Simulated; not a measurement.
# Ni2Ti2O6, r2SCAN: a self-consistent calculation at fixed positions

Program: an electronic-structure code (development build), plane waves with its own PAW datasets. The cell is a known structure type with other elements put in, at an estimated volume. It was generated, and needn't be a real material.

## Input

Lengths are in Å, energies in eV and positions fractional. Keys for the starting density, mixing and convergence are left out.

```yaml
crystal:
  lattice:
    - [3.47068882, 3.47068882, 0.0]
    - [0.0, 3.47068882, 3.47068882]
    - [3.47068882, 0.0, 3.47068882]
  atoms:
    - { symbol: Ni, position: [0.0, 0.0, 0.0] }
    - { symbol: Ni, position: [0.5, 0.5, 0.5] }
    - { symbol: Ti, position: [0.25, 0.25, 0.25] }
    - { symbol: Ti, position: [0.75, 0.75, 0.75] }
    - { symbol: O, position: [0.25, 0.75, 0.75] }
    - { symbol: O, position: [0.75, 0.25, 0.25] }
    - { symbol: O, position: [0.25, 0.75, 0.25] }
    - { symbol: O, position: [0.75, 0.25, 0.75] }
    - { symbol: O, position: [0.25, 0.25, 0.75] }
    - { symbol: O, position: [0.75, 0.75, 0.25] }
kpoints:
  mp_grid: { grid: [5, 5, 5], shift: [0.0, 0.0, 0.0] }
magnetization:
  spin_polarized: true
scf:
  occupations: { method: fermi_dirac }
hamiltonian:
  pseudopotentials: { kind: paw }
  xc: r2scan
basis:
  ecutwfc: 500
```

## Result

- Free energy: -20107.1243 eV per cell, -2010.7124 eV per atom (its zero depends on the PAW datasets)
- Energy extrapolated to zero smearing: -20107.0332 eV per cell
- Valence electrons: 96
- k-points at the start of the run: 63 (the crystal's symmetry wasn't imposed)
- Spin: collinear
- Total spin moment of the cell: about 1.8 μB

Electrons near each atom are the smooth valence density's integral over a sphere (radii in Å: Ni 1.38, Ti 1.40, O 0.95). The spheres may overlap, only waves up to 11 Å⁻¹ are summed, and the values aren't ionic charges. The spin moments are the program's own, from other spheres that don't overlap.

| Atom | Electrons | Spin moment, μB |
|---|---|---|
| Ni 1 | 21.17 | -0.10 |
| Ni 2 | 21.17 | -0.10 |
| Ti 3 | 10.48 | 0.97 |
| Ti 4 | 10.48 | 0.97 |
| O 5 | 5.90 | -0.04 |
| O 6 | 5.90 | -0.04 |
| O 7 | 5.90 | -0.04 |
| O 8 | 5.90 | -0.04 |
| O 9 | 5.90 | -0.04 |
| O 10 | 5.90 | -0.04 |

Long-wave Fourier components of the smooth valence density, as the integral over the cell of the density times exp(-iG·r), in electrons:

| h k l | d, Å | Re | Im |
|---|---|---|---|
| 0 1 1 | 3.471 | 22.4 | 0.00 |
| 1 0 1 | 3.471 | 22.4 | 0.00 |
| 1 1 0 | 3.471 | 22.4 | 0.00 |
| 0 1 -1 | 2.454 | 28.5 | 0.00 |
| 1 0 -1 | 2.454 | 28.5 | 0.00 |
| 1 1 2 | 2.454 | 28.5 | 0.00 |
| 1 2 1 | 2.454 | 28.5 | 0.00 |
| 1 -1 0 | 2.454 | 28.5 | 0.00 |
| 2 1 1 | 2.454 | 28.5 | 0.00 |
| 0 0 2 | 2.004 | -7.08 | 0.00 |
| 0 2 0 | 2.004 | -7.08 | 0.00 |
| 2 0 0 | 2.004 | -7.08 | 0.00 |
| 2 2 2 | 2.004 | -7.08 | 0.00 |
| 0 2 2 | 1.735 | 41.1 | 0.00 |

This state isn't known to be the ground state.
